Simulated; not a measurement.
# B8Ru6Sc2, PBE: a self-consistent calculation at fixed positions

Program: an electronic-structure code (development build), plane waves with its own PAW datasets. The cell is a known structure type with other elements put in, at an estimated volume. It was generated, and needn't be a real material.

## Input

Lengths are in Å, energies in eV and positions fractional. Keys for the starting density, mixing and convergence are left out.

```yaml
crystal:
  lattice:
    - [2.986303, 0.0, 0.0]
    - [1.493152, -5.970481, 0.0]
    - [0.0, 0.0, -9.938824]
  atoms:
    - { symbol: B, position: [0.646, 0.708, 0.75] }
    - { symbol: B, position: [0.354, 0.292, 0.25] }
    - { symbol: Ru, position: [0.2014, 0.5972, 0.3918] }
    - { symbol: Ru, position: [0.7986, 0.4028, 0.8918] }
    - { symbol: Ru, position: [0.7986, 0.4028, 0.6082] }
    - { symbol: Ru, position: [0.2014, 0.5972, 0.1082] }
    - { symbol: B, position: [0.368, 0.264, 0.75] }
    - { symbol: B, position: [0.632, 0.736, 0.25] }
    - { symbol: Sc, position: [0.5, 0.0, 0.0] }
    - { symbol: Sc, position: [0.5, 0.0, 0.5] }
    - { symbol: B, position: [0.153, 0.694, 0.892] }
    - { symbol: B, position: [0.847, 0.306, 0.392] }
    - { symbol: B, position: [0.847, 0.306, 0.108] }
    - { symbol: B, position: [0.153, 0.694, 0.608] }
    - { symbol: Ru, position: [0.0106, 0.9788, 0.75] }
    - { symbol: Ru, position: [0.9894, 0.0212, 0.25] }
kpoints:
  mp_grid: { grid: [6, 3, 2], shift: [0.0, 0.5, 0.0] }
magnetization:
  spin_polarized: false
scf:
  occupations: { method: fermi_dirac, width: 0.0174 }
  lower_state_search: "off"
hamiltonian:
  pseudopotentials: { kind: paw }
  xc: pbe
basis:
  ecutwfc: 420
```

## Result

- Free energy: -40798.7258 eV per cell, -2549.9204 eV per atom (its zero depends on the PAW datasets)
- Energy extrapolated to zero smearing: -40798.7219 eV per cell
- Valence electrons: 142
- k-points at the start of the run: 20
- Spin: not polarised

Electrons near each atom are the smooth valence density's integral over a sphere (radii in Å: B 1.15, Ru 1.40, Sc 1.40). The spheres may overlap, only waves up to 11 Å⁻¹ are summed, and the values aren't ionic charges.

| Atom | Electrons |
|---|---|
| B 1 | 3.02 |
| B 2 | 3.02 |
| Ru 3 | 15.46 |
| Ru 4 | 15.46 |
| Ru 5 | 15.46 |
| Ru 6 | 15.46 |
| B 7 | 3.04 |
| B 8 | 3.04 |
| Sc 9 | 9.69 |
| Sc 10 | 9.69 |
| B 11 | 2.94 |
| B 12 | 2.94 |
| B 13 | 2.94 |
| B 14 | 2.94 |
| Ru 15 | 15.60 |
| Ru 16 | 15.60 |

Long-wave Fourier components of the smooth valence density, as its integral over the cell times exp(-iG·r), in electrons:

| h k l | d, Å | Re | Im |
|---|---|---|---|
| 0 1 0 | 5.971 | -4.50 | 0.00 |
| 0 1 1 | 5.118 | 10.4 | 0.00 |
| 0 1 -1 | 5.118 | -10.4 | 0.00 |
| 0 0 2 | 4.969 | -4.89 | 0.00 |
| 0 1 2 | 3.820 | -14.9 | 0.00 |
| 0 1 -2 | 3.820 | -14.9 | 0.00 |
| 0 2 0 | 2.985 | 35.2 | 0.00 |
| 1 0 0 | 2.897 | 17.4 | 0.00 |
| 1 1 0 | 2.897 | 17.4 | 0.00 |
| 0 1 3 | 2.897 | 17.2 | 0.00 |
| 0 1 -3 | 2.897 | -17.2 | 0.00 |
| 0 2 1 | 2.859 | -23.8 | 0.00 |
| 0 2 -1 | 2.859 | 23.8 | 0.00 |
| 1 0 1 | 2.781 | -17.9 | 0.00 |

This state isn't known to be the ground state.
